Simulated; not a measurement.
# O6Ba2MoMn, a composed functional: a self-consistent calculation at fixed positions

Program: an electronic-structure code (development build), plane waves with its own PAW datasets. The cell is strained, with displaced atoms. It was generated, and needn't be a real material.

## Input

Lengths are in Å, energies in eV and positions fractional. Keys for the starting density, mixing and convergence are left out.

```yaml
crystal:
  lattice:
    - [-0.075169, 4.127213, 4.086664]
    - [3.996837, -0.097081, 4.108576]
    - [3.931125, 4.083413, -0.031369]
  atoms:
    - { symbol: O, position: [0.742589, 0.271938, 0.274646] }
    - { symbol: O, position: [0.299455, 0.740749, 0.242225] }
    - { symbol: O, position: [0.290346, 0.751319, 0.716261] }
    - { symbol: O, position: [0.758616, 0.257315, 0.760114] }
    - { symbol: O, position: [0.292019, 0.263318, 0.706678] }
    - { symbol: O, position: [0.721584, 0.753716, 0.249195] }
    - { symbol: Ba, position: [0.268297, 0.256732, 0.237922] }
    - { symbol: Ba, position: [0.772682, 0.724249, 0.732131] }
    - { symbol: Mo, position: [0.489816, 0.470338, 0.537162] }
    - { symbol: Mn, position: [0.017602, 0.968603, 0.998389] }
kpoints:
  mp_grid: { grid: [4, 4, 4], shift: [0.5, 0.5, 0.5] }
magnetization:
  spin_polarized: false
scf:
  occupations: { method: cold, width: 0.0191 }
  lower_state_search: "off"
hamiltonian:
  pseudopotentials: { kind: paw }
  xc:
    exchange: { pbe: { weight: 1.0, kappa: 0.546, mu: 0.2706 } }
    correlation: pbe
basis:
  ecutwfc: 420
```

## Result

- Free energy: -24285.1504 eV per cell, -2428.5150 eV per atom (its zero depends on the PAW datasets)
- Energy extrapolated to zero smearing: -24285.1501 eV per cell
- Valence electrons: 85
- k-points at the start of the run: 32
- Spin: not polarised

Electrons near each atom are the smooth valence density's integral over a sphere (radii in Å: O 0.95, Ba 1.40, Mo 1.40, Mn 1.40). The spheres may overlap, only waves up to 11 Å⁻¹ are summed, and the values aren't ionic charges.

| Atom | Electrons |
|---|---|
| O 1 | 5.71 |
| O 2 | 5.64 |
| O 3 | 5.73 |
| O 4 | 5.66 |
| O 5 | 5.88 |
| O 6 | 5.62 |
| Ba 7 | 7.40 |
| Ba 8 | 7.41 |
| Mo 9 | 14.14 |
| Mn 10 | 14.40 |

Long-wave Fourier components of the smooth valence density, as its integral over the cell times exp(-iG·r), in electrons:

| h k l | d, Å | Re | Im |
|---|---|---|---|
| 0 1 0 | 4.791 | -0.82 | 0.66 |
| 1 0 0 | 4.758 | -3.12 | -1.40 |
| 0 0 1 | 4.689 | -0.56 | 2.06 |
| 1 1 1 | 4.642 | 0.86 | 1.30 |
| 1 0 1 | 4.152 | 21.1 | -0.27 |
| 1 1 0 | 4.113 | 21.1 | 1.51 |
| 0 1 1 | 4.000 | 21.3 | 1.72 |
| 0 1 -1 | 2.941 | 14.6 | 5.40 |
| 1 -1 0 | 2.932 | 14.8 | -3.24 |
| 2 1 1 | 2.903 | 15.8 | 0.76 |
| 1 0 -1 | 2.871 | 15.2 | 0.58 |
| 1 2 1 | 2.864 | 14.3 | 5.39 |
| 1 1 2 | 2.832 | 14.6 | 4.48 |
| 1 -1 1 | 2.526 | 4.59 | -0.67 |

This state isn't known to be the ground state.
